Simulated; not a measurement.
# Os2Si2La, r2SCAN: a self-consistent calculation at fixed positions

Program: an electronic-structure code (development build), plane waves with its own PAW datasets. The cell matches entry 1538243 of the Crystallography Open Database, at 0.974 times its volume per atom.

## Input

Lengths are in Å, energies in eV and positions fractional. Keys for the starting density, mixing and convergence are left out.

```yaml
crystal:
  lattice:
    - [-2.08108759, 2.08108759, 4.98573975]
    - [2.08108759, -2.08108759, 4.98573975]
    - [2.08108759, 2.08108759, -4.98573975]
  atoms:
    - { symbol: Os, position: [0.75, 0.25, 0.5] }
    - { symbol: Os, position: [0.25, 0.75, 0.5] }
    - { symbol: Si, position: [0.375, 0.375, 0.0] }
    - { symbol: Si, position: [0.625, 0.625, 0.0] }
    - { symbol: La, position: [0.0, 0.0, 0.0] }
kpoints:
  mp_grid: { grid: [5, 5, 6], shift: [0.0, 0.0, 0.0] }
magnetization:
  spin_polarized: false
scf:
  occupations: { method: methfessel_paxton, width: 0.0997 }
  lower_state_search: "off"
hamiltonian:
  pseudopotentials: { kind: paw }
  xc: r2scan
basis:
  ecutwfc: 500
```

## Result

- Free energy: -30341.6654 eV per cell, -6068.3331 eV per atom (its zero depends on the PAW datasets)
- Energy extrapolated to zero smearing: -30341.6655 eV per cell
- Valence electrons: 51
- k-points at the start of the run: 48
- Spin: not polarised

Electrons near each atom are the smooth valence density's integral over a sphere (radii in Å: Os 1.40, Si 1.40, La 1.40). The spheres may overlap, only waves up to 11 Å⁻¹ are summed, and the values aren't ionic charges.

| Atom | Electrons |
|---|---|
| Os 1 | 15.12 |
| Os 2 | 15.12 |
| Si 3 | 4.04 |
| Si 4 | 4.04 |
| La 5 | 8.28 |

Long-wave Fourier components of the smooth valence density, as its integral over the cell times exp(-iG·r), in electrons:

| h k l | d, Å | Re | Im |
|---|---|---|---|
| 1 1 -1 | 4.986 | -18.6 | 0.00 |
| 0 1 0 | 3.841 | 3.10 | 0.00 |
| 0 1 -1 | 3.841 | 3.09 | 0.00 |
| 1 0 0 | 3.841 | 3.10 | 0.00 |
| 1 0 -1 | 3.841 | 3.09 | 0.00 |
| 0 0 1 | 2.943 | -12.0 | 0.00 |
| 1 -1 0 | 2.943 | -12.0 | 0.00 |
| 1 2 -2 | 2.597 | 3.94 | 0.00 |
| 1 2 -1 | 2.597 | 3.95 | 0.00 |
| 2 1 -2 | 2.597 | 3.94 | 0.00 |
| 2 1 -1 | 2.597 | 3.95 | 0.00 |
| 0 2 -1 | 2.534 | 17.7 | 0.00 |
| 1 1 0 | 2.534 | 17.7 | 0.00 |
| 1 1 -2 | 2.534 | 17.7 | 0.00 |

This state isn't known to be the ground state.
